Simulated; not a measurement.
# I2Mn4, a composed functional: a self-consistent calculation at fixed positions

Program: an electronic-structure code (development build), plane waves with its own PAW datasets. The cell is a known structure type with other elements put in, then strained and with its atoms displaced. It was generated, and needn't be a real material.

## Input

Lengths are in Å, energies in eV and positions fractional. Keys for the starting density, mixing and convergence are left out.

```yaml
crystal:
  lattice:
    - [0.086116, 4.136813, 4.31543]
    - [4.241651, 0.093032, 4.308515]
    - [4.225821, 4.114069, 0.108861]
  atoms:
    - { symbol: I, position: [0.016239, 0.965443, 0.023398] }
    - { symbol: I, position: [0.245165, 0.249494, 0.254377] }
    - { symbol: Mn, position: [0.615475, 0.628525, 0.634682] }
    - { symbol: Mn, position: [0.126332, 0.640402, 0.619685] }
    - { symbol: Mn, position: [0.591504, 0.650885, 0.117576] }
    - { symbol: Mn, position: [0.603707, 0.133805, 0.623454] }
kpoints:
  mp_grid: { grid: [4, 4, 4], shift: [0.0, 0.0, 0.0] }
magnetization:
  spin_polarized: false
scf:
  occupations: { method: tetrahedron }
  lower_state_search: "off"
hamiltonian:
  pseudopotentials: { kind: paw }
  xc: { exchange: r2scan, correlation: pbesol }
basis:
  ecutwfc: 500
```

## Result

- Free energy: -30691.5911 eV per cell, -5115.2652 eV per atom (its zero depends on the PAW datasets)
- Valence electrons: 94
- k-points at the start of the run: 36
- Spin: not polarised

Electrons near each atom are the smooth valence density's integral over a sphere (radii in Å: I 1.40, Mn 1.40). The spheres may overlap, only waves up to 11 Å⁻¹ are summed, and the values aren't ionic charges.

| Atom | Electrons |
|---|---|
| I 1 | 15.05 |
| I 2 | 15.04 |
| Mn 3 | 13.86 |
| Mn 4 | 13.89 |
| Mn 5 | 13.90 |
| Mn 6 | 13.88 |

Long-wave Fourier components of the smooth valence density, as its integral over the cell times exp(-iG·r), in electrons:

| h k l | d, Å | Re | Im |
|---|---|---|---|
| 1 1 1 | 4.930 | -3.34 | -6.14 |
| 1 0 0 | 4.798 | -7.64 | -0.85 |
| 0 1 0 | 4.784 | -2.64 | 9.38 |
| 0 0 1 | 4.764 | -4.48 | 3.15 |
| 1 1 0 | 4.255 | 1.31 | 0.96 |
| 0 1 1 | 4.189 | 0.16 | 1.18 |
| 1 0 1 | 4.077 | -2.06 | -3.38 |
| 1 2 1 | 3.022 | 20.4 | -0.34 |
| 2 1 1 | 2.985 | 19.7 | 4.90 |
| 1 0 -1 | 2.950 | 20.4 | 2.36 |
| 1 1 2 | 2.946 | 20.2 | -1.96 |
| 0 1 -1 | 2.904 | 19.6 | 5.63 |
| 1 -1 0 | 2.898 | 19.0 | -0.97 |
| 2 2 1 | 2.594 | 21.1 | -22.0 |

This state isn't known to be the ground state.
